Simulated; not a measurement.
# Te2O2Br2, PBE with spin-orbit coupling: a self-consistent calculation at fixed positions

Program: an electronic-structure code (development build), plane waves with its own PAW datasets. The cell is a known structure type with other elements put in, at an estimated volume. It was generated, and needn't be a real material.

## Input

Lengths are in Å, energies in eV and positions fractional. Keys for the starting density, mixing and convergence are left out.

```yaml
crystal:
  lattice:
    - [3.932791, 0.0, 0.0]
    - [0.0, 3.932791, 0.0]
    - [0.0, 0.0, 8.111633]
  atoms:
    - { symbol: Te, position: [0.0, 0.5, 0.154] }
    - { symbol: Te, position: [0.5, 0.0, 0.846] }
    - { symbol: O, position: [0.0, 0.0, 0.0] }
    - { symbol: O, position: [0.5, 0.5, 0.0] }
    - { symbol: Br, position: [0.0, 0.5, 0.653] }
    - { symbol: Br, position: [0.5, 0.0, 0.347] }
kpoints:
  mp_grid: { grid: [5, 5, 3], shift: [0.5, 0.5, 0.0] }
magnetization:
  noncollinear: true
  spin_orbit: true
scf:
  occupations: { method: fermi_dirac }
hamiltonian:
  pseudopotentials: { kind: paw_fr }
  xc: pbe
basis:
  ecutwfc: 420
```

## Result

- Free energy: -20664.0353 eV per cell, -3444.0059 eV per atom (its zero depends on the PAW datasets)
- Energy extrapolated to zero smearing: -20663.9873 eV per cell
- Valence electrons: 58
- k-points at the start of the run: 12
- Spin: spinor wavefunctions, with every site's spin moment under 0.01 μB

Electrons near each atom are the smooth valence density's integral over a sphere (radii in Å: Te 1.40, O 0.95, Br 1.40). The spheres may overlap, only waves up to 11 Å⁻¹ are summed, and the values aren't ionic charges.

| Atom | Electrons |
|---|---|
| Te 1 | 13.76 |
| Te 2 | 13.76 |
| O 3 | 5.54 |
| O 4 | 5.54 |
| Br 5 | 5.99 |
| Br 6 | 5.99 |

Long-wave Fourier components of the smooth valence density, as its integral over the cell times exp(-iG·r), in electrons:

| h k l | d, Å | Re | Im |
|---|---|---|---|
| 0 0 1 | 8.112 | 20.8 | 0.00 |
| 0 0 2 | 4.056 | -0.96 | 0.00 |
| 0 1 1 | 3.539 | 0.00 | 11.2 |
| 0 1 -1 | 3.539 | 0.00 | -11.2 |
| 1 0 1 | 3.539 | 0.00 | -11.2 |
| 1 0 -1 | 3.539 | 0.00 | 11.2 |
| 0 1 2 | 2.823 | 0.00 | 21.1 |
| 0 1 -2 | 2.823 | 0.00 | -21.1 |
| 1 0 2 | 2.823 | 0.00 | -21.1 |
| 1 0 -2 | 2.823 | 0.00 | 21.1 |
| 1 1 0 | 2.781 | -13.8 | 0.00 |
| 1 -1 0 | 2.781 | -13.8 | 0.00 |
| 0 0 3 | 2.704 | -3.78 | 0.00 |
| 1 1 1 | 2.631 | 1.12 | 0.00 |

This state isn't known to be the ground state.
